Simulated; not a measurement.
# F6TiK2, LDA: a self-consistent calculation at fixed positions

Program: an electronic-structure code (development build), plane waves with its own PAW datasets. The cell is a slab in vacuum. It was generated, and needn't be a real material.

## Input

Lengths are in Å, energies in eV and positions fractional. Keys for the starting density, mixing and convergence are left out.

```yaml
crystal:
  lattice:
    - [7.416259, 0.0, 0.0]
    - [-2.230217, 5.286444, 0.0]
    - [0.0, 0.0, 19.75698812]
  atoms:
    - { symbol: F, position: [0.711032, 0.614921, 0.56977248] }
    - { symbol: F, position: [0.768173, 0.104772, 0.56653732] }
    - { symbol: F, position: [0.490801, 0.757059, 0.49218624] }
    - { symbol: F, position: [0.801789, 0.153507, 0.43761144] }
    - { symbol: F, position: [0.058998, 0.03529, 0.50845472] }
    - { symbol: F, position: [0.815079, 0.691787, 0.43022752] }
    - { symbol: Ti, position: [0.790633, 0.888492, 0.50835371], spin: 1.0 }
    - { symbol: K, position: [0.064127, 0.525517, 0.510954] }
    - { symbol: K, position: [0.426694, 0.234195, 0.50127812] }
kpoints:
  mp_grid: { grid: [3, 4, 1], shift: [0.5, 0.0, 0.0] }
magnetization:
  spin_polarized: true
scf:
  occupations: { method: fermi_dirac }
hamiltonian:
  pseudopotentials: { kind: paw }
  xc: lda
efield:
  axis: 3
  dipole_correction: true
basis:
  ecutwfc: 420
```

## Result

- Free energy: -10215.5264 eV per cell, -1135.0585 eV per atom (its zero depends on the PAW datasets)
- Energy extrapolated to zero smearing: -10215.5264 eV per cell
- Valence electrons: 72
- k-points at the start of the run: 7
- Spin: collinear, with every site's spin moment under 0.01 μB

Electrons near each atom are the smooth valence density's integral over a sphere (radii in Å: F 0.96, Ti 1.40, K 1.40). The spheres may overlap, only waves up to 11 Å⁻¹ are summed, and the values aren't ionic charges.

| Atom | Electrons |
|---|---|
| F 1 | 6.67 |
| F 2 | 6.73 |
| F 3 | 6.65 |
| F 4 | 6.63 |
| F 5 | 6.72 |
| F 6 | 6.63 |
| Ti 7 | 12.25 |
| K 8 | 7.80 |
| K 9 | 7.79 |

Long-wave Fourier components of the smooth valence density, as its integral over the cell times exp(-iG·r), in electrons:

| h k l | d, Å | Re | Im |
|---|---|---|---|
| 0 0 1 | 19.757 | -68.7 | 1.38 |
| 0 0 2 | 9.879 | 59.6 | -2.58 |
| 1 0 0 | 6.833 | 6.28 | 27.1 |
| 0 0 3 | 6.586 | -46.6 | 3.48 |
| 1 0 1 | 6.458 | -6.44 | -25.7 |
| 1 0 -1 | 6.458 | -5.30 | -23.4 |
| 1 0 2 | 5.620 | 5.71 | 19.5 |
| 1 0 -2 | 5.620 | 3.73 | 15.6 |
| 1 -1 0 | 5.294 | 12.0 | 8.86 |
| 0 1 0 | 5.286 | 9.39 | 6.53 |
| 1 -1 1 | 5.114 | -12.2 | -7.90 |
| 1 -1 -1 | 5.114 | -11.0 | -9.46 |
| 0 1 1 | 5.107 | -8.90 | -6.44 |
| 0 1 -1 | 5.107 | -9.68 | -6.02 |

This state isn't known to be the ground state.
